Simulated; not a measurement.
# SSn, HSE06: a self-consistent calculation at fixed positions

Program: an electronic-structure code (development build), plane waves with its own PAW datasets. The cell is a crystal's, with a point defect. It was generated, and needn't be a real material.

## Input

Lengths are in Å, energies in eV and positions fractional. Keys for the starting density, mixing and convergence are left out.

```yaml
crystal:
  lattice:
    - [1.727372, 2.985429, -0.024844]
    - [-1.737264, 2.99114, -0.057694]
    - [0.048706, -0.070657, 5.183598]
  atoms:
    - { symbol: S, position: [0.345358, 0.334836, 0.285023] }
    - { symbol: Sn, position: [0.994693, 0.982861, 0.979301] }
kpoints:
  mp_grid: { grid: [4, 4, 2], shift: [0, 0, 0] }
magnetization:
  spin_polarized: false
scf:
  occupations: { method: fermi_dirac }
hamiltonian:
  pseudopotentials: { kind: paw }
  xc: hse06
basis:
  ecutwfc: 420
```

## Result

The hybrid ran on the mesh above. Its free energy and density were then corrected to a 6×6×4 mesh, by adding the change that a PBE run showed between the two meshes.

- Free energy: -6931.3661 eV per cell, -3465.6831 eV per atom (its zero depends on the PAW datasets)
- Valence electrons: 20
- k-points at the start of the run: 20
- Spin: not polarised

Electrons near each atom are the smooth valence density's integral over a sphere (radii in Å: S 1.32, Sn 1.40). The spheres may overlap, only waves up to 11 Å⁻¹ are summed, and the values aren't ionic charges.

| Atom | Electrons |
|---|---|
| S 1 | 5.35 |
| Sn 2 | 12.22 |

Long-wave Fourier components of the smooth valence density, as its integral over the cell times exp(-iG·r), in electrons:

| h k l | d, Å | Re | Im |
|---|---|---|---|
| 0 0 1 | 5.181 | 10.1 | -3.00 |
| 0 1 0 | 3.001 | 6.79 | -1.41 |
| 1 0 0 | 2.993 | 6.66 | -1.92 |
| 1 1 0 | 2.987 | 6.95 | 3.52 |
| 0 1 -1 | 2.631 | 9.13 | -0.90 |
| 1 1 -1 | 2.619 | 5.58 | -1.14 |
| 1 0 1 | 2.595 | 5.65 | 2.59 |
| 0 0 2 | 2.591 | 4.99 | 2.56 |
| 1 0 -1 | 2.589 | 8.84 | -1.53 |
| 0 1 1 | 2.563 | 5.41 | 2.95 |
| 1 1 1 | 2.558 | 8.58 | 2.41 |
| 0 1 -2 | 1.991 | 5.26 | -0.12 |
| 1 1 -2 | 1.984 | 5.67 | -1.17 |
| 1 0 2 | 1.961 | 5.46 | 1.91 |

This state isn't known to be the ground state.
